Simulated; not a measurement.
# Rh4P8, BLYP: a self-consistent calculation at fixed positions

Program: an electronic-structure code (development build), plane waves with its own PAW datasets. The cell is a slab in vacuum. It was generated, and needn't be a real material.

## Input

Lengths are in Å, energies in eV and positions fractional. Keys for the starting density, mixing and convergence are left out.

```yaml
crystal:
  lattice:
    - [5.952609, 0.0, 0.0]
    - [-1.68986, -4.046662, 0.0]
    - [0.0, 0.0, 16.517265]
  atoms:
    - { symbol: Rh, position: [0.967846, 0.990397, 0.055378] }
    - { symbol: Rh, position: [0.649426, 0.927615, 0.294428] }
    - { symbol: Rh, position: [0.294496, 0.474638, 0.16935] }
    - { symbol: Rh, position: [0.01631, 0.459591, 0.423198] }
    - { symbol: P, position: [0.68024, 0.584422, 0.130068] }
    - { symbol: P, position: [0.381408, 0.542978, 0.370817] }
    - { symbol: P, position: [0.641099, 0.199133, 0.026837] }
    - { symbol: P, position: [0.346093, 0.144736, 0.279952] }
    - { symbol: P, position: [0.896469, 0.366344, 0.218167] }
    - { symbol: P, position: [0.612172, 0.35879, 0.457982] }
    - { symbol: P, position: [0.259377, 0.804042, 0.070814] }
    - { symbol: P, position: [0.970836, 0.804596, 0.316142] }
kpoints:
  mp_grid: { grid: [4, 5, 1], shift: [0.5, 0.5, 0.0] }
magnetization:
  spin_polarized: false
scf:
  occupations: { method: fermi_dirac }
  lower_state_search: "off"
hamiltonian:
  pseudopotentials: { kind: paw }
  xc: blyp
basis:
  ecutwfc: 420
```

## Result

- Free energy: -31746.1571 eV per cell, -2645.5131 eV per atom (its zero depends on the PAW datasets)
- Energy extrapolated to zero smearing: -31746.0334 eV per cell
- Valence electrons: 108
- k-points at the start of the run: 10
- Spin: not polarised

Electrons near each atom are the smooth valence density's integral over a sphere (radii in Å: Rh 1.40, P 1.39). The spheres may overlap, only waves up to 11 Å⁻¹ are summed, and the values aren't ionic charges.

| Atom | Electrons |
|---|---|
| Rh 1 | 16.33 |
| Rh 2 | 16.71 |
| Rh 3 | 16.57 |
| Rh 4 | 16.29 |
| P 5 | 4.84 |
| P 6 | 5.09 |
| P 7 | 4.39 |
| P 8 | 4.86 |
| P 9 | 4.74 |
| P 10 | 4.26 |
| P 11 | 4.77 |
| P 12 | 4.87 |

Long-wave Fourier components of the smooth valence density, as the integral over the cell of the density times exp(-iG·r), in electrons:

| h k l | d, Å | Re | Im |
|---|---|---|---|
| 0 0 1 | 16.517 | 6.95 | -69.1 |
| 0 0 2 | 8.259 | -1.56 | -1.70 |
| 0 0 3 | 5.506 | 6.59 | -22.0 |
| 1 0 0 | 5.493 | 11.0 | 1.48 |
| 1 0 1 | 5.212 | 0.82 | -3.66 |
| 1 0 -1 | 5.212 | 2.18 | -4.33 |
| 1 0 2 | 4.574 | 9.67 | 2.02 |
| 1 0 -2 | 4.574 | 30.9 | 0.46 |
| 0 0 4 | 4.129 | -1.42 | -5.45 |
| 1 -1 0 | 4.098 | 1.74 | 22.5 |
| 0 1 0 | 4.047 | -5.03 | -0.45 |
| 1 -1 1 | 3.978 | 40.7 | -2.12 |
| 1 -1 -1 | 3.978 | 0.17 | 1.66 |
| 0 1 1 | 3.930 | 18.5 | 6.40 |

This state isn't known to be the ground state.
